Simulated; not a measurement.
# F6FeIn, r2SCAN: a self-consistent calculation at fixed positions

Program: an electronic-structure code (development build), plane waves with its own PAW datasets. The cell is a known structure type with other elements put in, then strained and with its atoms displaced. It was generated, and needn't be a real material.

## Input

Lengths are in Å, energies in eV and positions fractional. Keys for the starting density, mixing and convergence are left out.

```yaml
crystal:
  lattice:
    - [5.131997, 0.031372, -0.005029]
    - [-2.538829, 4.488578, 0.017087]
    - [-2.561415, 1.500703, 4.53004]
  atoms:
    - { symbol: F, position: [0.410052, 0.959848, 0.250682] }
    - { symbol: F, position: [0.040058, 0.180805, 0.245265] }
    - { symbol: F, position: [0.8337, 0.586626, 0.252115] }
    - { symbol: F, position: [0.592821, 0.999708, 0.764096] }
    - { symbol: F, position: [0.975541, 0.804062, 0.755133] }
    - { symbol: F, position: [0.187913, 0.41728, 0.745372] }
    - { symbol: Fe, position: [0.512222, 0.50349, 0.490458] }
    - { symbol: In, position: [0.999181, 0.003846, 0.996246] }
kpoints:
  mp_grid: { grid: [4, 4, 4], shift: [0.5, 0.5, 0.0] }
magnetization:
  spin_polarized: false
scf:
  occupations: { method: gaussian, width: 0.0334 }
  lower_state_search: "off"
hamiltonian:
  pseudopotentials: { kind: paw }
  xc: r2scan
basis:
  ecutwfc: 500
```

## Result

- Free energy: -14950.4101 eV per cell, -1868.8013 eV per atom (its zero depends on the PAW datasets)
- Energy extrapolated to zero smearing: -14950.4061 eV per cell
- Valence electrons: 71
- k-points at the start of the run: 32
- Spin: not polarised

Electrons near each atom are the smooth valence density's integral over a sphere (radii in Å: F 0.96, Fe 1.40, In 1.40). The spheres may overlap, only waves up to 11 Å⁻¹ are summed, and the values aren't ionic charges.

| Atom | Electrons |
|---|---|
| F 1 | 6.70 |
| F 2 | 6.76 |
| F 3 | 6.71 |
| F 4 | 6.75 |
| F 5 | 6.70 |
| F 6 | 6.70 |
| Fe 7 | 14.45 |
| In 8 | 12.83 |

Long-wave Fourier components of the smooth valence density, as its integral over the cell times exp(-iG·r), in electrons:

| h k l | d, Å | Re | Im |
|---|---|---|---|
| 0 0 1 | 4.523 | -2.81 | -0.58 |
| 0 1 0 | 4.266 | 2.78 | 2.00 |
| 1 0 0 | 4.258 | 3.81 | 0.16 |
| 1 -1 -1 | 4.222 | 3.81 | 1.25 |
| 0 1 1 | 3.764 | 18.3 | 0.08 |
| 1 0 -1 | 3.737 | 18.8 | -0.91 |
| 1 -1 0 | 3.704 | 17.7 | 0.39 |
| 1 0 1 | 2.707 | 18.8 | -0.12 |
| 0 1 -1 | 2.701 | 21.1 | -0.79 |
| 1 -1 -2 | 2.701 | 19.4 | -1.72 |
| 1 1 0 | 2.605 | 2.76 | -1.39 |
| 1 -2 -1 | 2.578 | 3.09 | 0.28 |
| 2 -1 -1 | 2.566 | 5.19 | -0.54 |
| 0 1 2 | 2.331 | -8.94 | -1.25 |

This state isn't known to be the ground state.
